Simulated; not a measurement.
# Mg2Au4Ge2S8, r2SCAN: a self-consistent calculation at fixed positions

Program: an electronic-structure code (development build), plane waves with its own PAW datasets. The cell is a known structure type with other elements put in, at an estimated volume. It was generated, and needn't be a real material.

## Input

Lengths are in Å, energies in eV and positions fractional. Keys for the starting density, mixing and convergence are left out.

```yaml
crystal:
  lattice:
    - [7.893667, 0.0, 0.0]
    - [0.0, 6.733077, 0.0]
    - [0.0, 0.0, 6.43337]
  atoms:
    - { symbol: Mg, position: [0.0, 0.6609, 0.4996] }
    - { symbol: Mg, position: [0.5, 0.3391, 0.9996] }
    - { symbol: Au, position: [0.25186, 0.17587, 0.49469] }
    - { symbol: Au, position: [0.24814, 0.82413, 0.99469] }
    - { symbol: Au, position: [0.74814, 0.17587, 0.49469] }
    - { symbol: Au, position: [0.75186, 0.82413, 0.99469] }
    - { symbol: Ge, position: [0.0, 0.32461, 0.0008] }
    - { symbol: Ge, position: [0.5, 0.67539, 0.5008] }
    - { symbol: S, position: [0.2345, 0.1606, 0.1266] }
    - { symbol: S, position: [0.2655, 0.8394, 0.6266] }
    - { symbol: S, position: [0.7655, 0.1606, 0.1266] }
    - { symbol: S, position: [0.7345, 0.8394, 0.6266] }
    - { symbol: S, position: [0.0, 0.3117, 0.6455] }
    - { symbol: S, position: [0.5, 0.6883, 0.1455] }
    - { symbol: S, position: [0.0, 0.6487, 0.1116] }
    - { symbol: S, position: [0.5, 0.3513, 0.6116] }
kpoints:
  mp_grid: { grid: [3, 3, 3], shift: [0.5, 0.5, 0.0] }
magnetization:
  spin_polarized: false
scf:
  occupations: { method: fermi_dirac, width: 0.0304 }
  lower_state_search: "off"
hamiltonian:
  pseudopotentials: { kind: paw }
  xc: r2scan
basis:
  ecutwfc: 500
```

## Result

- Free energy: -72365.8051 eV per cell, -4522.8628 eV per atom (its zero depends on the PAW datasets)
- Energy extrapolated to zero smearing: -72365.8051 eV per cell
- Valence electrons: 172
- k-points at the start of the run: 8
- Spin: not polarised

Electrons near each atom are the smooth valence density's integral over a sphere (radii in Å: Mg 1.40, Au 1.40, Ge 1.40, S 1.32). The spheres may overlap, only waves up to 11 Å⁻¹ are summed, and the values aren't ionic charges.

| Atom | Electrons |
|---|---|
| Mg 1 | 8.90 |
| Mg 2 | 8.90 |
| Au 3 | 18.05 |
| Au 4 | 18.05 |
| Au 5 | 18.05 |
| Au 6 | 18.05 |
| Ge 7 | 13.10 |
| Ge 8 | 13.10 |
| S 9 | 5.51 |
| S 10 | 5.51 |
| S 11 | 5.51 |
| S 12 | 5.51 |
| S 13 | 5.54 |
| S 14 | 5.54 |
| S 15 | 5.52 |
| S 16 | 5.52 |

Long-wave Fourier components of the smooth valence density, as its integral over the cell times exp(-iG·r), in electrons:

| h k l | d, Å | Re | Im |
|---|---|---|---|
| 0 1 0 | 6.733 | 10.6 | 0.00 |
| 1 1 0 | 5.123 | 0.00 | -8.82 |
| 1 -1 0 | 5.123 | 0.00 | 8.82 |
| 1 0 1 | 4.987 | 10.1 | -0.07 |
| 1 0 -1 | 4.987 | 10.1 | 0.07 |
| 0 1 1 | 4.651 | -1.47 | 20.2 |
| 0 1 -1 | 4.651 | 1.47 | 20.2 |
| 1 1 1 | 4.007 | -2.36 | 0.13 |
| 1 1 -1 | 4.007 | -2.36 | -0.13 |
| 1 -1 1 | 4.007 | -2.36 | 0.13 |
| 1 -1 -1 | 4.007 | -2.36 | -0.13 |
| 2 0 0 | 3.947 | -19.3 | 0.00 |
| 2 1 0 | 3.405 | -53.1 | 0.00 |
| 2 -1 0 | 3.405 | -53.1 | 0.00 |

This state isn't known to be the ground state.
